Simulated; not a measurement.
# O8Hf4F, r2SCAN: a self-consistent calculation at fixed positions

Program: an electronic-structure code (development build), plane waves with its own PAW datasets. The cell is a crystal's, with a point defect. It was generated, and needn't be a real material.

## Input

Lengths are in Å, energies in eV and positions fractional. Keys for the starting density, mixing and convergence are left out.

```yaml
crystal:
  lattice:
    - [5.416838, -0.005638, -0.074686]
    - [-0.005713, 5.510778, 0.059169]
    - [-0.984881, 0.060437, 5.486273]
  atoms:
    - { symbol: O, position: [0.45289, 0.756877, 0.487037] }
    - { symbol: O, position: [0.555816, 0.25027, 0.013065] }
    - { symbol: O, position: [0.546296, 0.240062, 0.526833] }
    - { symbol: O, position: [0.45466, 0.73731, 0.984215] }
    - { symbol: Hf, position: [0.278828, 0.042418, 0.204514] }
    - { symbol: Hf, position: [0.727049, 0.549625, 0.288313] }
    - { symbol: Hf, position: [0.734048, 0.961855, 0.796593] }
    - { symbol: Hf, position: [0.275267, 0.460714, 0.702097] }
    - { symbol: O, position: [0.069693, 0.327679, 0.350117] }
    - { symbol: O, position: [0.928772, 0.832587, 0.151564] }
    - { symbol: O, position: [0.922078, 0.667636, 0.651204] }
    - { symbol: O, position: [0.065594, 0.169688, 0.834241] }
    - { symbol: F, position: [0.788337, 0.414169, 0.79685] }
kpoints:
  mp_grid: { grid: [4, 3, 4], shift: [0.5, 0.5, 0.5] }
magnetization:
  spin_polarized: false
scf:
  occupations: { method: fermi_dirac }
  lower_state_search: "off"
hamiltonian:
  pseudopotentials: { kind: paw }
  xc: r2scan
basis:
  ecutwfc: 500
```

## Result

- Free energy: -68307.1319 eV per cell, -5254.3948 eV per atom (its zero depends on the PAW datasets)
- Energy extrapolated to zero smearing: -68307.0631 eV per cell
- Valence electrons: 159
- k-points at the start of the run: 24
- Spin: not polarised

Electrons near each atom are the smooth valence density's integral over a sphere (radii in Å: O 0.95, Hf 1.40, F 0.96). The spheres may overlap, only waves up to 11 Å⁻¹ are summed, and the values aren't ionic charges.

| Atom | Electrons |
|---|---|
| O 1 | 5.71 |
| O 2 | 5.69 |
| O 3 | 5.72 |
| O 4 | 5.71 |
| Hf 5 | 23.72 |
| Hf 6 | 23.77 |
| Hf 7 | 23.85 |
| Hf 8 | 23.76 |
| O 9 | 5.72 |
| O 10 | 5.76 |
| O 11 | 5.69 |
| O 12 | 5.75 |
| F 13 | 6.69 |

Long-wave Fourier components of the smooth valence density, as its integral over the cell times exp(-iG·r), in electrons:

| h k l | d, Å | Re | Im |
|---|---|---|---|
| 0 1 0 | 5.510 | -4.98 | -2.74 |
| 0 0 1 | 5.471 | 2.29 | 6.64 |
| 1 0 0 | 5.318 | -12.5 | 7.30 |
| 1 0 -1 | 4.238 | 6.01 | 1.30 |
| 0 1 1 | 3.925 | 29.0 | -5.54 |
| 0 1 -1 | 3.841 | 19.6 | 4.24 |
| 1 1 0 | 3.830 | -19.8 | -5.08 |
| 1 -1 0 | 3.823 | 18.2 | -3.48 |
| 1 0 1 | 3.496 | -5.19 | 5.59 |
| 1 -1 -1 | 3.384 | 61.4 | 1.47 |
| 1 1 -1 | 3.335 | 62.7 | -6.67 |
| 1 1 1 | 2.972 | -51.4 | 2.94 |
| 1 -1 1 | 2.932 | -54.5 | -5.58 |
| 0 2 0 | 2.755 | 32.4 | 1.08 |

This state isn't known to be the ground state.
